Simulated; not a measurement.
# Br2Ba2Ir2Sb, PBE: a self-consistent calculation at fixed positions

Program: an electronic-structure code (development build), plane waves with its own PAW datasets. The cell is a crystal's, with a point defect. It was generated, and needn't be a real material.

## Input

Lengths are in Å, energies in eV and positions fractional. Keys for the starting density, mixing and convergence are left out.

```yaml
crystal:
  lattice:
    - [4.965445, -0.082756, -0.000644]
    - [-0.082756, 4.858524, 0.00313]
    - [-0.00105, 0.005103, 8.333539]
  atoms:
    - { symbol: Br, position: [0.245462, 0.261973, 0.646088] }
    - { symbol: Br, position: [0.725498, 0.736314, 0.347769] }
    - { symbol: Ba, position: [0.235819, 0.242688, 0.203242] }
    - { symbol: Ba, position: [0.73429, 0.722166, 0.833214] }
    - { symbol: Ir, position: [0.753702, 0.25499, 0.009343] }
    - { symbol: Ir, position: [0.248125, 0.778171, 0.991646] }
    - { symbol: Sb, position: [0.804562, 0.2237, 0.528163] }
kpoints:
  mp_grid: { grid: [4, 4, 2], shift: [0.0, 0.5, 0.0] }
magnetization:
  spin_polarized: false
scf:
  occupations: { method: gaussian, width: 0.1494 }
  lower_state_search: "off"
hamiltonian:
  pseudopotentials: { kind: paw }
  xc: pbe
basis:
  ecutwfc: 420
```

## Result

- Free energy: -47817.6304 eV per cell, -6831.0901 eV per atom (its zero depends on the PAW datasets)
- Energy extrapolated to zero smearing: -47817.6047 eV per cell
- Valence electrons: 83
- k-points at the start of the run: 16
- Spin: not polarised

Electrons near each atom are the smooth valence density's integral over a sphere (radii in Å: Br 1.40, Ba 1.40, Ir 1.40, Sb 1.40). The spheres may overlap, only waves up to 11 Å⁻¹ are summed, and the values aren't ionic charges.

| Atom | Electrons |
|---|---|
| Br 1 | 6.17 |
| Br 2 | 6.02 |
| Ba 3 | 7.52 |
| Ba 4 | 7.64 |
| Ir 5 | 15.82 |
| Ir 6 | 15.83 |
| Sb 7 | 13.11 |

Long-wave Fourier components of the smooth valence density, as its integral over the cell times exp(-iG·r), in electrons:

| h k l | d, Å | Re | Im |
|---|---|---|---|
| 0 0 1 | 8.334 | 17.6 | 1.39 |
| 1 0 0 | 4.963 | 3.81 | 11.2 |
| 0 1 0 | 4.856 | 2.34 | -11.9 |
| 1 0 -1 | 4.265 | 0.39 | -9.36 |
| 1 0 1 | 4.264 | -6.44 | -8.71 |
| 0 1 1 | 4.198 | -2.29 | 11.3 |
| 0 1 -1 | 4.194 | 2.49 | 12.3 |
| 0 0 2 | 4.167 | 25.8 | -2.28 |
| 1 -1 0 | 3.531 | -15.4 | 3.13 |
| 1 1 0 | 3.414 | 16.7 | -6.61 |
| 1 -1 -1 | 3.253 | -13.6 | -5.26 |
| 1 -1 1 | 3.250 | -14.4 | -8.95 |
| 1 0 -2 | 3.192 | 9.33 | 11.3 |
| 1 0 2 | 3.191 | -2.75 | 7.03 |

This state isn't known to be the ground state.
